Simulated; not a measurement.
# Tl2Cl2, a composed functional: a self-consistent calculation at fixed positions

Program: an electronic-structure code (development build), plane waves with its own PAW datasets. The cell is a known structure type with other elements put in, then strained and with its atoms displaced. It was generated, and needn't be a real material.

## Input

Lengths are in Å, energies in eV and positions fractional. Keys for the starting density, mixing and convergence are left out.

```yaml
crystal:
  lattice:
    - [0.014189, 4.687794, 0.046087]
    - [4.679375, 0.014189, -0.046163]
    - [2.403014, 2.294852, -5.572168]
  atoms:
    - { symbol: Tl, position: [0.128366, 0.127318, 0.768572] }
    - { symbol: Tl, position: [0.911368, 0.875641, 0.238758] }
    - { symbol: Cl, position: [0.360083, 0.401179, 0.293038] }
    - { symbol: Cl, position: [0.650071, 0.621488, 0.657141] }
kpoints:
  mp_grid: { grid: [3, 3, 2], shift: [0, 0, 0] }
magnetization:
  spin_polarized: false
scf:
  occupations: { method: gaussian, width: 0.1193 }
hamiltonian:
  pseudopotentials: { kind: paw }
  xc: { preset: r2scan0, exx: 0.365 }
basis:
  ecutwfc: 500
```

## Result

The hybrid ran on the mesh above. Its free energy and density were then corrected to a 4×4×3 mesh, by adding the change that an r2SCAN run showed between the two meshes.

- Free energy: -25078.2528 eV per cell, -6269.5632 eV per atom (its zero depends on the PAW datasets)
- Valence electrons: 40
- k-points at the start of the run: 10
- Spin: not polarised

Electrons near each atom are the smooth valence density's integral over a sphere (radii in Å: Tl 1.40, Cl 1.28). The spheres may overlap, only waves up to 11 Å⁻¹ are summed, and the values aren't ionic charges.

| Atom | Electrons |
|---|---|
| Tl 1 | 11.29 |
| Tl 2 | 11.38 |
| Cl 3 | 6.24 |
| Cl 4 | 6.31 |

Long-wave Fourier components of the smooth valence density, as its integral over the cell times exp(-iG·r), in electrons:

| h k l | d, Å | Re | Im |
|---|---|---|---|
| 0 0 1 | 5.571 | -2.76 | -0.85 |
| 1 0 0 | 4.351 | 8.06 | -1.65 |
| 0 1 1 | 4.345 | 11.7 | -0.64 |
| 1 0 1 | 4.290 | 8.08 | -2.45 |
| 0 1 0 | 4.283 | 5.22 | 0.39 |
| 1 1 1 | 3.322 | 22.7 | -2.01 |
| 1 -1 0 | 3.301 | 23.0 | -1.42 |
| 1 0 -1 | 2.939 | -0.74 | -0.50 |
| 0 1 2 | 2.938 | -0.95 | 2.00 |
| 1 0 2 | 2.883 | -1.98 | 3.25 |
| 0 1 -1 | 2.881 | -2.47 | -1.46 |
| 1 -1 -1 | 2.876 | -1.23 | 0.20 |
| 1 1 2 | 2.853 | -3.50 | -1.25 |
| 1 1 0 | 2.853 | 1.27 | -0.21 |

This state isn't known to be the ground state.
